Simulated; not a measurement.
# HgBiN3O6, PBE: a self-consistent calculation at fixed positions

Program: an electronic-structure code (development build), plane waves with its own PAW datasets. The cell is a crystal's, with a point defect. It was generated, and needn't be a real material.

## Input

Lengths are in Å, energies in eV and positions fractional. Keys for the starting density, mixing and convergence are left out.

```yaml
crystal:
  lattice:
    - [5.405802, -0.066814, 0.057928]
    - [-0.066814, 5.371706, -0.039825]
    - [0.057928, -0.039825, 5.445184]
  atoms:
    - { symbol: Hg, position: [0.022622, 0.990817, 0.998119] }
    - { symbol: Bi, position: [0.493495, 0.473399, 0.518159] }
    - { symbol: "N", position: [0.987155, 0.513926, 0.492472] }
    - { symbol: "N", position: [0.536778, 0.022285, 0.525019] }
    - { symbol: "N", position: [0.51207, 0.491515, 0.026966] }
    - { symbol: O, position: [0.992034, 0.222255, 0.480931] }
    - { symbol: O, position: [0.00682, 0.76165, 0.473697] }
    - { symbol: O, position: [0.49845, 0.024585, 0.245357] }
    - { symbol: O, position: [0.529116, 0.007671, 0.754117] }
    - { symbol: O, position: [0.255479, 0.494218, 0.012953] }
    - { symbol: O, position: [0.775977, 0.494699, 0.972016] }
kpoints:
  mp_grid: { grid: [4, 4, 4], shift: [0.0, 0.0, 0.0] }
magnetization:
  spin_polarized: false
scf:
  occupations: { method: cold, width: 0.0319 }
  lower_state_search: "off"
hamiltonian:
  pseudopotentials: { kind: paw }
  xc: pbe
basis:
  ecutwfc: 420
```

## Result

- Free energy: -30740.8710 eV per cell, -2794.6246 eV per atom (its zero depends on the PAW datasets)
- Energy extrapolated to zero smearing: -30740.8706 eV per cell
- Valence electrons: 86
- k-points at the start of the run: 36
- Spin: not polarised

Electrons near each atom are the smooth valence density's integral over a sphere (radii in Å: Hg 1.40, Bi 1.40, N 1.02, O 0.95). The spheres may overlap, only waves up to 11 Å⁻¹ are summed, and the values aren't ionic charges.

| Atom | Electrons |
|---|---|
| Hg 1 | 18.37 |
| Bi 2 | 12.52 |
| N 3 | 5.03 |
| N 4 | 5.36 |
| N 5 | 5.06 |
| O 6 | 5.38 |
| O 7 | 5.65 |
| O 8 | 5.41 |
| O 9 | 5.84 |
| O 10 | 5.58 |
| O 11 | 5.49 |

Long-wave Fourier components of the smooth valence density, as its integral over the cell times exp(-iG·r), in electrons:

| h k l | d, Å | Re | Im |
|---|---|---|---|
| 0 0 1 | 5.444 | 1.42 | 0.12 |
| 1 0 0 | 5.404 | 1.86 | -0.29 |
| 0 1 0 | 5.370 | 2.45 | -2.90 |
| 1 0 1 | 3.876 | 9.01 | -4.73 |
| 1 -1 0 | 3.857 | 10.9 | -5.04 |
| 0 1 -1 | 3.851 | 10.2 | 2.37 |
| 0 1 1 | 3.796 | 9.93 | 1.99 |
| 1 0 -1 | 3.795 | 13.2 | -0.78 |
| 1 1 0 | 3.763 | 12.0 | 3.83 |
| 1 -1 1 | 3.185 | 12.4 | -1.74 |
| 1 -1 -1 | 3.110 | 13.1 | -1.34 |
| 1 1 1 | 3.102 | 12.5 | -4.04 |
| 1 1 -1 | 3.089 | 11.3 | -3.76 |
| 0 0 2 | 2.722 | 33.7 | -0.03 |

This state isn't known to be the ground state.
